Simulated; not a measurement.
# Ni2O8Sc4, a composed functional: a self-consistent calculation at fixed positions

Program: an electronic-structure code (development build), plane waves with its own PAW datasets. The cell is a known structure type with other elements put in, at an estimated volume. It was generated, and needn't be a real material.

## Input

Lengths are in Å, energies in eV and positions fractional. Keys for the starting density, mixing and convergence are left out.

```yaml
crystal:
  lattice:
    - [0.0, 6.14832528, 0.0]
    - [6.14832528, 0.0, 0.0]
    - [3.07416214, 3.07416214, -4.53652415]
  atoms:
    - { symbol: Ni, position: [0.0, 0.0, 0.0] }
    - { symbol: Ni, position: [0.75, 0.25, 0.5] }
    - { symbol: O, position: [0.631, 0.392, 0.216] }
    - { symbol: O, position: [0.142, 0.403, 0.716] }
    - { symbol: O, position: [0.153, 0.392, 0.216] }
    - { symbol: O, position: [0.142, 0.881, 0.716] }
    - { symbol: O, position: [0.119, 0.858, 0.284] }
    - { symbol: O, position: [0.608, 0.369, 0.784] }
    - { symbol: O, position: [0.597, 0.858, 0.284] }
    - { symbol: O, position: [0.608, 0.847, 0.784] }
    - { symbol: Sc, position: [0.875, 0.625, 0.75] }
    - { symbol: Sc, position: [0.375, 0.625, 0.25] }
    - { symbol: Sc, position: [0.375, 0.625, 0.75] }
    - { symbol: Sc, position: [0.375, 0.125, 0.25] }
kpoints:
  mp_grid: { grid: [4, 4, 4], shift: [0.0, 0.0, 0.5] }
magnetization:
  spin_polarized: false
scf:
  occupations: { method: fermi_dirac }
  lower_state_search: "off"
hamiltonian:
  pseudopotentials: { kind: paw }
  xc: { exchange: { slater: 0.4, pbe: 0.6 }, correlation: lyp }
basis:
  ecutwfc: 420
```

## Result

- Free energy: -24536.8938 eV per cell, -1752.6353 eV per atom (its zero depends on the PAW datasets)
- Energy extrapolated to zero smearing: -24536.5920 eV per cell
- Valence electrons: 128
- k-points at the start of the run: 11
- Spin: not polarised

Electrons near each atom are the smooth valence density's integral over a sphere (radii in Å: Ni 1.38, O 0.95, Sc 1.40). The spheres may overlap, only waves up to 11 Å⁻¹ are summed, and the values aren't ionic charges.

| Atom | Electrons |
|---|---|
| Ni 1 | 17.31 |
| Ni 2 | 17.31 |
| O 3 | 5.68 |
| O 4 | 5.68 |
| O 5 | 5.68 |
| O 6 | 5.68 |
| O 7 | 5.68 |
| O 8 | 5.68 |
| O 9 | 5.68 |
| O 10 | 5.68 |
| Sc 11 | 10.07 |
| Sc 12 | 10.07 |
| Sc 13 | 10.07 |
| Sc 14 | 10.07 |

Long-wave Fourier components of the smooth valence density, as its integral over the cell times exp(-iG·r), in electrons:

| h k l | d, Å | Re | Im |
|---|---|---|---|
| 0 1 1 | 5.090 | 1.01 | 1.01 |
| 1 0 1 | 5.090 | 1.01 | -1.01 |
| 0 1 0 | 5.090 | 1.01 | -1.01 |
| 1 0 0 | 5.090 | 1.01 | 1.01 |
| 1 1 2 | 3.139 | 28.0 | 0.00 |
| 1 1 0 | 3.139 | 28.0 | 0.00 |
| 1 -1 1 | 3.139 | 28.0 | 0.00 |
| 1 -1 -1 | 3.139 | 28.0 | 0.00 |
| 0 2 1 | 3.074 | 27.4 | 0.00 |
| 2 0 1 | 3.074 | 27.4 | 0.00 |
| 0 1 2 | 2.714 | 18.0 | -18.0 |
| 1 0 2 | 2.714 | 18.0 | 18.0 |
| 0 1 -1 | 2.714 | 18.0 | 18.0 |
| 1 0 -1 | 2.714 | 18.0 | -18.0 |

This state isn't known to be the ground state.
